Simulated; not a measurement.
# Zr2Pd, PBE: a self-consistent calculation at fixed positions

Program: an electronic-structure code (development build), plane waves with its own PAW datasets. The cell is strained, with displaced atoms. It was generated, and needn't be a real material.

## Input

Lengths are in Å, energies in eV and positions fractional. Keys for the starting density, mixing and convergence are left out.

```yaml
crystal:
  lattice:
    - [0.094091, 3.208467, 0.143341]
    - [3.256424, 0.094091, -0.050764]
    - [1.758815, 1.415343, -5.338886]
  atoms:
    - { symbol: Zr, position: [0.394955, 0.372164, 0.276824] }
    - { symbol: Zr, position: [0.614146, 0.586435, 0.685404] }
    - { symbol: Pd, position: [0.981719, 0.974765, 0.989692] }
kpoints:
  mp_grid: { grid: [6, 6, 4], shift: [0.0, 0.0, 0.5] }
magnetization:
  spin_polarized: false
scf:
  occupations: { method: fermi_dirac }
  lower_state_search: "off"
hamiltonian:
  pseudopotentials: { kind: paw }
  xc: pbe
basis:
  ecutwfc: 420
```

## Result

- Free energy: -15341.2563 eV per cell, -5113.7521 eV per atom (its zero depends on the PAW datasets)
- Energy extrapolated to zero smearing: -15341.2085 eV per cell
- Valence electrons: 42
- k-points at the start of the run: 72
- Spin: not polarised

Electrons near each atom are the smooth valence density's integral over a sphere (radii in Å: Zr 1.40, Pd 1.40). The spheres may overlap, only waves up to 11 Å⁻¹ are summed, and the values aren't ionic charges.

| Atom | Electrons |
|---|---|
| Zr 1 | 10.22 |
| Zr 2 | 10.19 |
| Pd 3 | 17.61 |

Long-wave Fourier components of the smooth valence density, as the integral over the cell of the density times exp(-iG·r), in electrons:

| h k l | d, Å | Re | Im |
|---|---|---|---|
| 0 0 1 | 5.367 | 10.2 | 0.37 |
| 0 1 1 | 3.142 | 7.24 | 1.53 |
| 1 0 0 | 3.140 | 2.36 | 1.67 |
| 0 1 0 | 3.082 | 2.29 | 0.64 |
| 1 0 1 | 2.990 | 6.84 | 1.67 |
| 0 0 2 | 2.683 | 2.14 | -0.66 |
| 1 0 -1 | 2.497 | 17.4 | -0.63 |
| 0 1 2 | 2.449 | 17.5 | 5.92 |
| 0 1 -1 | 2.365 | 16.1 | 0.94 |
| 1 1 1 | 2.351 | 15.9 | 4.65 |
| 1 0 2 | 2.283 | 16.3 | 3.79 |
| 1 -1 0 | 2.213 | 16.0 | -1.57 |
| 1 1 0 | 2.186 | 9.61 | 2.42 |
| 1 1 2 | 2.122 | 2.72 | 1.51 |

This state isn't known to be the ground state.
